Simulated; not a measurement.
# CuCl2Ca2O2, r2SCAN: a self-consistent calculation at fixed positions

Program: an electronic-structure code (development build), plane waves with its own PAW datasets. The cell is a slab in vacuum. It was generated, and needn't be a real material.

## Input

Lengths are in Å, energies in eV and positions fractional. Keys for the starting density, mixing and convergence are left out.

```yaml
crystal:
  lattice:
    - [3.867396, 0.0, 0.0]
    - [-0.023334, -3.778064, 0.0]
    - [0.0, 0.0, 15.284958]
  atoms:
    - { symbol: Cu, position: [0.963776, 0.978649, 0.450037] }
    - { symbol: Cl, position: [0.430241, 0.44442, 0.125373] }
    - { symbol: Cl, position: [0.960762, 0.893482, 0.273088] }
    - { symbol: Ca, position: [0.469108, 0.43055, 0.34529] }
    - { symbol: Ca, position: [0.992298, 0.97175, 0.052479] }
    - { symbol: O, position: [0.441987, 0.960687, 0.436922] }
    - { symbol: O, position: [0.959859, 0.459525, 0.449723] }
kpoints:
  mp_grid: { grid: [5, 5, 1], shift: [0.0, 0.0, 0.0] }
magnetization:
  spin_polarized: true
scf:
  occupations: { method: fermi_dirac }
hamiltonian:
  pseudopotentials: { kind: paw }
  xc: r2scan
basis:
  ecutwfc: 500
```

## Result

- Free energy: -13584.7294 eV per cell, -1940.6756 eV per atom (its zero depends on the PAW datasets)
- Energy extrapolated to zero smearing: -13584.6766 eV per cell
- Valence electrons: 65
- k-points at the start of the run: 13
- Spin: collinear
- Total spin moment of the cell: about -0.5 μB

Electrons near each atom are the smooth valence density's integral over a sphere (radii in Å: Cu 1.40, Cl 1.28, Ca 1.40, O 0.95). The spheres may overlap, only waves up to 11 Å⁻¹ are summed, and the values aren't ionic charges. The spin moments are the program's own, from other spheres that don't overlap.

| Atom | Electrons | Spin moment, μB |
|---|---|---|
| Cu 1 | 19.20 | 0.10 |
| Cl 2 | 6.25 | -0.05 |
| Cl 3 | 6.28 | 0.00 |
| Ca 4 | 8.53 | 0.00 |
| Ca 5 | 8.31 | -0.11 |
| O 6 | 5.65 | 0.06 |
| O 7 | 5.63 | 0.10 |

Long-wave Fourier components of the smooth valence density, as its integral over the cell times exp(-iG·r), in electrons:

| h k l | d, Å | Re | Im |
|---|---|---|---|
| 0 0 1 | 15.285 | -21.7 | -32.6 |
| 0 0 2 | 7.643 | 20.9 | 16.5 |
| 0 0 3 | 5.095 | -5.19 | -30.3 |
| 1 0 0 | 3.867 | 15.8 | 1.15 |
| 0 0 4 | 3.821 | 2.29 | 11.5 |
| 0 1 0 | 3.778 | 15.1 | 1.67 |
| 1 0 1 | 3.749 | -8.92 | -6.06 |
| 1 0 -1 | 3.749 | -8.04 | -0.72 |
| 0 1 1 | 3.668 | -8.17 | -3.63 |
| 0 1 -1 | 3.668 | -9.19 | 2.10 |
| 1 0 2 | 3.451 | 13.4 | 5.84 |
| 1 0 -2 | 3.451 | 17.9 | -1.47 |
| 0 1 2 | 3.387 | 14.8 | 6.01 |
| 0 1 -2 | 3.387 | 15.5 | -4.50 |

This state isn't known to be the ground state.
